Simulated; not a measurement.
# CsAgF3, PBE: a self-consistent calculation at fixed positions

Program: an electronic-structure code (development build), plane waves with its own PAW datasets. The cell is a known structure type with other elements put in, then strained and with its atoms displaced. It was generated, and needn't be a real material.

## Input

Lengths are in Å, energies in eV and positions fractional. Keys for the starting density, mixing and convergence are left out.

```yaml
crystal:
  lattice:
    - [4.547371, 0.009773, -0.006421]
    - [0.009773, 4.515753, -0.06566]
    - [-0.006421, -0.06566, 4.483656]
  atoms:
    - { symbol: Cs, position: [0.994437, 0.995564, 0.990895] }
    - { symbol: Ag, position: [0.488654, 0.5019, 0.512586] }
    - { symbol: F, position: [0.992641, 0.499078, 0.503378] }
    - { symbol: F, position: [0.510698, 0.999364, 0.496044] }
    - { symbol: F, position: [0.513632, 0.503466, 0.011375] }
kpoints:
  mp_grid: { grid: [4, 4, 4], shift: [0.5, 0.5, 0.0] }
magnetization:
  spin_polarized: false
scf:
  occupations: { method: gaussian, width: 0.0897 }
  lower_state_search: "off"
hamiltonian:
  pseudopotentials: { kind: paw }
  xc: pbe
basis:
  ecutwfc: 420
```

## Result

- Free energy: -15687.3555 eV per cell, -3137.4711 eV per atom (its zero depends on the PAW datasets)
- Energy extrapolated to zero smearing: -15687.3502 eV per cell
- Valence electrons: 49
- k-points at the start of the run: 32
- Spin: not polarised

Electrons near each atom are the smooth valence density's integral over a sphere (radii in Å: Cs 1.40, Ag 1.40, F 0.96). The spheres may overlap, only waves up to 11 Å⁻¹ are summed, and the values aren't ionic charges.

| Atom | Electrons |
|---|---|
| Cs 1 | 6.70 |
| Ag 2 | 17.78 |
| F 3 | 6.63 |
| F 4 | 6.63 |
| F 5 | 6.64 |

Long-wave Fourier components of the smooth valence density, as the integral over the cell of the density times exp(-iG·r), in electrons:

| h k l | d, Å | Re | Im |
|---|---|---|---|
| 1 0 0 | 4.547 | -16.4 | 0.36 |
| 0 1 0 | 4.514 | -16.5 | 0.46 |
| 0 0 1 | 4.482 | -16.4 | 1.04 |
| 0 1 -1 | 3.228 | 10.9 | 0.77 |
| 1 1 0 | 3.211 | 10.8 | 0.45 |
| 1 -1 0 | 3.197 | 10.8 | 0.93 |
| 1 0 -1 | 3.197 | 10.6 | 1.06 |
| 1 0 1 | 3.188 | 10.8 | 0.71 |
| 0 1 1 | 3.135 | 10.5 | -0.62 |
| 1 1 -1 | 2.639 | 6.13 | -1.83 |
| 1 -1 1 | 2.626 | 5.97 | -0.73 |
| 1 1 1 | 2.583 | 5.80 | -0.46 |
| 1 -1 -1 | 2.580 | 6.00 | -2.05 |
| 2 0 0 | 2.274 | 24.5 | 0.55 |

This state isn't known to be the ground state.
